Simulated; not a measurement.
# PaO2, r2SCAN: a self-consistent calculation at fixed positions

Program: an electronic-structure code (development build), plane waves with its own PAW datasets. The cell is strained, with displaced atoms. It was generated, and needn't be a real material.

## Input

Lengths are in Å, energies in eV and positions fractional. Keys for the starting density, mixing and convergence are left out.

```yaml
crystal:
  lattice:
    - [-0.025614, 2.782789, 2.71496]
    - [2.717694, 0.014838, 2.674507]
    - [2.735899, 2.760542, -0.003367]
  atoms:
    - { symbol: Pa, position: [0.025284, 0.032353, 0.921379] }
    - { symbol: O, position: [0.287537, 0.309216, 0.168729] }
    - { symbol: O, position: [0.699371, 0.840699, 0.717463] }
kpoints:
  mp_grid: { grid: [6, 6, 6], shift: [0.5, 0.0, 0.5] }
magnetization:
  spin_polarized: false
scf:
  occupations: { method: cold, width: 0.0916 }
  lower_state_search: "off"
hamiltonian:
  pseudopotentials: { kind: paw }
  xc: r2scan
basis:
  ecutwfc: 500
```

## Result

- Free energy: -14800.6295 eV per cell, -4933.5432 eV per atom (its zero depends on the PAW datasets)
- Energy extrapolated to zero smearing: -14800.6294 eV per cell
- Valence electrons: 25
- k-points at the start of the run: 108
- Spin: not polarised

Electrons near each atom are the smooth valence density's integral over a sphere (radii in Å: Pa 1.40, O 0.95). The spheres may overlap, only waves up to 11 Å⁻¹ are summed, and the values aren't ionic charges.

| Atom | Electrons |
|---|---|
| Pa 1 | 9.81 |
| O 2 | 5.79 |
| O 3 | 5.81 |

Long-wave Fourier components of the smooth valence density, as the integral over the cell of the density times exp(-iG·r), in electrons:

| h k l | d, Å | Re | Im |
|---|---|---|---|
| 1 0 0 | 3.190 | 2.59 | -0.95 |
| 0 0 1 | 3.156 | 5.87 | 2.94 |
| 1 1 1 | 3.150 | 5.32 | 0.67 |
| 0 1 0 | 3.127 | 5.79 | -1.44 |
| 1 0 1 | 2.764 | -4.01 | -1.97 |
| 0 1 1 | 2.739 | -4.37 | 2.10 |
| 1 1 0 | 2.696 | -3.90 | 2.08 |
| 1 -1 0 | 1.948 | 6.30 | 2.78 |
| 1 1 2 | 1.943 | 6.83 | 2.51 |
| 2 1 1 | 1.943 | 7.11 | -0.21 |
| 1 0 -1 | 1.937 | 6.25 | -2.55 |
| 0 1 -1 | 1.917 | 4.97 | -5.15 |
| 1 2 1 | 1.906 | 6.25 | -3.05 |
| 2 0 1 | 1.672 | 2.28 | 0.87 |

This state isn't known to be the ground state.
